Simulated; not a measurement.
# InTl2I6, a composed functional: a self-consistent calculation at fixed positions

Program: an electronic-structure code (development build), plane waves with its own PAW datasets. The cell is a known structure type with other elements put in, then strained and with its atoms displaced. It was generated, and needn't be a real material.

## Input

Lengths are in Å, energies in eV and positions fractional. Keys for the starting density, mixing and convergence are left out.

```yaml
crystal:
  lattice:
    - [-0.187905, 5.485781, 5.699314]
    - [5.468401, -0.036205, 5.547613]
    - [5.535074, 5.400753, -0.102878]
  atoms:
    - { symbol: In, position: [0.000613, 0.998402, 0.004464] }
    - { symbol: Tl, position: [0.26633, 0.249155, 0.242916] }
    - { symbol: Tl, position: [0.746381, 0.754009, 0.754431] }
    - { symbol: I, position: [0.745488, 0.253181, 0.237329] }
    - { symbol: I, position: [0.251088, 0.753551, 0.244187] }
    - { symbol: I, position: [0.244177, 0.760823, 0.754786] }
    - { symbol: I, position: [0.761077, 0.234385, 0.76124] }
    - { symbol: I, position: [0.237955, 0.243173, 0.768736] }
    - { symbol: I, position: [0.763405, 0.754876, 0.230299] }
kpoints:
  mp_grid: { grid: [3, 3, 3], shift: [0.0, 0.0, 0.0] }
magnetization:
  spin_polarized: false
scf:
  occupations: { method: fermi_dirac }
  lower_state_search: "off"
hamiltonian:
  pseudopotentials: { kind: paw }
  xc: { exchange: { b88: 0.84, rpw86: 0.16 }, correlation: pbe }
basis:
  ecutwfc: 420
```

## Result

- Free energy: -73849.8845 eV per cell, -8205.5427 eV per atom (its zero depends on the PAW datasets)
- Energy extrapolated to zero smearing: -73849.7917 eV per cell
- Valence electrons: 141
- k-points at the start of the run: 14
- Spin: not polarised

Electrons near each atom are the smooth valence density's integral over a sphere (radii in Å: In 1.40, Tl 1.40, I 1.40). The spheres may overlap, only waves up to 11 Å⁻¹ are summed, and the values aren't ionic charges.

| Atom | Electrons |
|---|---|
| In 1 | 11.70 |
| Tl 2 | 11.08 |
| Tl 3 | 11.08 |
| I 4 | 15.11 |
| I 5 | 15.12 |
| I 6 | 15.11 |
| I 7 | 15.13 |
| I 8 | 15.11 |
| I 9 | 15.12 |

Long-wave Fourier components of the smooth valence density, as its integral over the cell times exp(-iG·r), in electrons:

| h k l | d, Å | Re | Im |
|---|---|---|---|
| 1 0 0 | 6.599 | 13.4 | -0.03 |
| 0 0 1 | 6.464 | 18.8 | -0.28 |
| 0 1 0 | 6.370 | 15.1 | 0.15 |
| 1 1 1 | 6.313 | 14.2 | -0.23 |
| 1 1 0 | 5.670 | 18.9 | 0.72 |
| 0 1 1 | 5.590 | 18.6 | 1.25 |
| 1 0 1 | 5.460 | 18.5 | 3.47 |
| 1 0 -1 | 4.074 | 2.28 | -1.17 |
| 1 -1 0 | 3.949 | 1.95 | -0.92 |
| 2 1 1 | 3.949 | 1.71 | 0.83 |
| 0 1 -1 | 3.917 | 2.16 | -3.06 |
| 1 2 1 | 3.894 | 1.78 | -0.01 |
| 1 1 2 | 3.865 | 1.79 | -0.92 |
| 2 1 0 | 3.461 | 5.41 | -0.14 |

This state isn't known to be the ground state.
